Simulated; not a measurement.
# K4I4, r2SCANh: a self-consistent calculation at fixed positions

Program: an electronic-structure code (development build), plane waves with its own PAW datasets. The cell is strained, with displaced atoms. It was generated, and needn't be a real material.

## Input

Lengths are in Å, energies in eV and positions fractional. Keys for the starting density, mixing and convergence are left out.

```yaml
crystal:
  lattice:
    - [9.447085, 0.027964, -0.079264]
    - [0.015907, 5.322744, 0.046507]
    - [-0.054717, 0.056442, 6.45011]
  atoms:
    - { symbol: K, position: [0.833823, 0.262187, 0.029708] }
    - { symbol: K, position: [0.681343, 0.245351, 0.509797] }
    - { symbol: K, position: [0.273999, 0.75599, 0.488769] }
    - { symbol: K, position: [0.20397, 0.758572, 0.995805] }
    - { symbol: I, position: [0.092263, 0.250243, 0.276897] }
    - { symbol: I, position: [0.447343, 0.215469, 0.751531] }
    - { symbol: I, position: [0.586301, 0.744218, 0.216064] }
    - { symbol: I, position: [0.924407, 0.799188, 0.757158] }
kpoints:
  mp_grid: { grid: [1, 2, 2], shift: [0, 0, 0] }
magnetization:
  spin_polarized: false
scf:
  occupations: { method: fermi_dirac }
hamiltonian:
  pseudopotentials: { kind: paw }
  xc: r2scanh
basis:
  ecutwfc: 500
```

## Result

The hybrid ran on the mesh above. Its free energy and density were then corrected to a 2×4×3 mesh, by adding the change that an r2SCAN run showed between the two meshes.

- Free energy: -36292.9891 eV per cell, -4536.6236 eV per atom (its zero depends on the PAW datasets)
- Valence electrons: 104
- k-points at the start of the run: 4
- Spin: not polarised

Electrons near each atom are the smooth valence density's integral over a sphere (radii in Å: K 1.40, I 1.40). The spheres may overlap, only waves up to 11 Å⁻¹ are summed, and the values aren't ionic charges.

| Atom | Electrons |
|---|---|
| K 1 | 7.89 |
| K 2 | 7.92 |
| K 3 | 7.83 |
| K 4 | 7.85 |
| I 5 | 15.20 |
| I 6 | 15.20 |
| I 7 | 15.15 |
| I 8 | 15.18 |

Long-wave Fourier components of the smooth valence density, as its integral over the cell times exp(-iG·r), in electrons:

| h k l | d, Å | Re | Im |
|---|---|---|---|
| 1 0 0 | 9.446 | 0.50 | 0.22 |
| 0 0 1 | 6.449 | 1.38 | -0.74 |
| 1 0 -1 | 5.368 | 7.41 | 4.28 |
| 0 1 0 | 5.322 | 7.21 | -0.37 |
| 1 0 1 | 5.284 | 3.48 | 1.57 |
| 2 0 0 | 4.723 | 10.8 | -6.04 |
| 1 1 0 | 4.649 | 1.20 | 1.25 |
| 1 -1 0 | 4.625 | 0.89 | -1.59 |
| 0 1 1 | 4.141 | -0.75 | 12.6 |
| 0 1 -1 | 4.070 | -0.15 | -1.83 |
| 2 0 -1 | 3.841 | 40.0 | -2.18 |
| 1 -1 -1 | 3.801 | -40.1 | 4.30 |
| 1 1 1 | 3.784 | -44.3 | -0.27 |
| 2 0 1 | 3.780 | -34.7 | 11.6 |

This state isn't known to be the ground state.
